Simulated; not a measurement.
# Rb3F6Tl, r2SCAN: a self-consistent calculation at fixed positions

Program: an electronic-structure code (development build), plane waves with its own PAW datasets. The cell matches entry 1529657 of the Crystallography Open Database, at 0.986 times its volume per atom.

## Input

Lengths are in Å, energies in eV and positions fractional. Keys for the starting density, mixing and convergence are left out.

```yaml
crystal:
  lattice:
    - [0.0, 6.498272, 0.0]
    - [6.498272, 0.0, 0.0]
    - [3.249136, 3.249136, -4.692091]
  atoms:
    - { symbol: Rb, position: [0.5, 0.5, 0.0] }
    - { symbol: F, position: [0.21, 0.21, 0.58] }
    - { symbol: F, position: [0.79, 0.79, 0.42] }
    - { symbol: Rb, position: [0.75, 0.25, 0.5] }
    - { symbol: Rb, position: [0.25, 0.75, 0.5] }
    - { symbol: F, position: [0.0, 0.29, 0.0] }
    - { symbol: F, position: [0.29, 0.0, 0.0] }
    - { symbol: F, position: [0.0, 0.71, 0.0] }
    - { symbol: F, position: [0.71, 0.0, 0.0] }
    - { symbol: Tl, position: [0.0, 0.0, 0.0] }
kpoints:
  mp_grid: { grid: [4, 4, 4], shift: [0.0, 0.0, 0.5] }
magnetization:
  spin_polarized: false
scf:
  occupations: { method: fermi_dirac }
  lower_state_search: "off"
hamiltonian:
  pseudopotentials: { kind: paw }
  xc: r2scan
basis:
  ecutwfc: 500
```

## Result

- Free energy: -26155.0860 eV per cell, -2615.5086 eV per atom (its zero depends on the PAW datasets)
- Energy extrapolated to zero smearing: -26155.0860 eV per cell
- Valence electrons: 82
- k-points at the start of the run: 11
- Spin: not polarised

Electrons near each atom are the smooth valence density's integral over a sphere (radii in Å: Rb 1.40, F 0.96, Tl 1.40). The spheres may overlap, only waves up to 11 Å⁻¹ are summed, and the values aren't ionic charges.

| Atom | Electrons |
|---|---|
| Rb 1 | 7.45 |
| F 2 | 6.79 |
| F 3 | 6.79 |
| Rb 4 | 7.48 |
| Rb 5 | 7.48 |
| F 6 | 6.84 |
| F 7 | 6.84 |
| F 8 | 6.84 |
| F 9 | 6.84 |
| Tl 10 | 12.78 |

Long-wave Fourier components of the smooth valence density, as its integral over the cell times exp(-iG·r), in electrons:

| h k l | d, Å | Re | Im |
|---|---|---|---|
| 0 1 0 | 5.342 | 16.8 | 0.00 |
| 0 1 1 | 5.342 | 16.8 | 0.00 |
| 1 0 0 | 5.342 | 16.8 | 0.00 |
| 1 0 1 | 5.342 | 16.8 | 0.00 |
| 0 0 1 | 4.692 | 17.9 | 0.00 |
| 1 1 1 | 4.595 | 9.69 | 0.00 |
| 1 -1 0 | 4.595 | 9.69 | 0.00 |
| 1 1 0 | 3.283 | 5.39 | 0.00 |
| 1 1 2 | 3.283 | 5.39 | 0.00 |
| 1 -1 1 | 3.283 | 5.39 | 0.00 |
| 1 -1 -1 | 3.283 | 5.39 | 0.00 |
| 0 2 1 | 3.249 | 34.5 | 0.00 |
| 2 0 1 | 3.249 | 34.5 | 0.00 |
| 0 1 2 | 2.818 | 3.38 | 0.00 |

This state isn't known to be the ground state.
